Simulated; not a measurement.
# As4Sn2Zn2, PBEsol: a self-consistent calculation at fixed positions

Program: an electronic-structure code (development build), plane waves with its own PAW datasets. The cell is a known structure type with other elements put in, at an estimated volume. It was generated, and needn't be a real material.

## Input

Lengths are in Å, energies in eV and positions fractional. Keys for the starting density, mixing and convergence are left out.

```yaml
crystal:
  lattice:
    - [0.0, 5.903866, 0.0]
    - [5.903866, 0.0, 0.0]
    - [2.951933, 2.951933, -5.804948]
  atoms:
    - { symbol: As, position: [0.375, 0.389, 0.75] }
    - { symbol: As, position: [0.611, 0.125, 0.25] }
    - { symbol: As, position: [0.875, 0.861, 0.75] }
    - { symbol: As, position: [0.139, 0.625, 0.25] }
    - { symbol: Sn, position: [0.5, 0.5, 0.0] }
    - { symbol: Sn, position: [0.25, 0.75, 0.5] }
    - { symbol: Zn, position: [0.0, 0.0, 0.0] }
    - { symbol: Zn, position: [0.75, 0.25, 0.5] }
kpoints:
  mp_grid: { grid: [4, 4, 3], shift: [0.0, 0.0, 0.5] }
magnetization:
  spin_polarized: false
scf:
  occupations: { method: fermi_dirac, width: 0.0184 }
  lower_state_search: "off"
hamiltonian:
  pseudopotentials: { kind: paw }
  xc: pbesol
basis:
  ecutwfc: 420
```

## Result

- Free energy: -37713.6636 eV per cell, -4714.2080 eV per atom (its zero depends on the PAW datasets)
- Energy extrapolated to zero smearing: -37713.6636 eV per cell
- Valence electrons: 112
- k-points at the start of the run: 17
- Spin: not polarised

Electrons near each atom are the smooth valence density's integral over a sphere (radii in Å: As 1.40, Sn 1.40, Zn 1.40). The spheres may overlap, only waves up to 11 Å⁻¹ are summed, and the values aren't ionic charges.

| Atom | Electrons |
|---|---|
| As 1 | 14.24 |
| As 2 | 14.24 |
| As 3 | 14.24 |
| As 4 | 14.24 |
| Sn 5 | 12.52 |
| Sn 6 | 12.52 |
| Zn 7 | 11.17 |
| Zn 8 | 11.17 |

Long-wave Fourier components of the smooth valence density, as its integral over the cell times exp(-iG·r), in electrons:

| h k l | d, Å | Re | Im |
|---|---|---|---|
| 0 1 0 | 5.263 | -2.46 | 2.46 |
| 0 1 1 | 5.263 | -2.46 | -2.46 |
| 1 0 0 | 5.263 | -2.46 | -2.46 |
| 1 0 1 | 5.263 | -2.46 | 2.46 |
| 1 1 0 | 3.389 | 35.8 | 43.3 |
| 1 1 2 | 3.389 | 35.8 | -43.3 |
| 1 -1 1 | 3.389 | 35.8 | 43.3 |
| 1 -1 -1 | 3.389 | 35.8 | -43.3 |
| 0 1 2 | 3.237 | 1.48 | -1.48 |
| 0 1 -1 | 3.237 | 1.48 | 1.48 |
| 1 0 2 | 3.237 | 1.48 | 1.48 |
| 1 0 -1 | 3.237 | 1.48 | -1.48 |
| 0 2 1 | 2.952 | -6.80 | 0.00 |
| 2 0 1 | 2.952 | -6.80 | 0.00 |

This state isn't known to be the ground state.
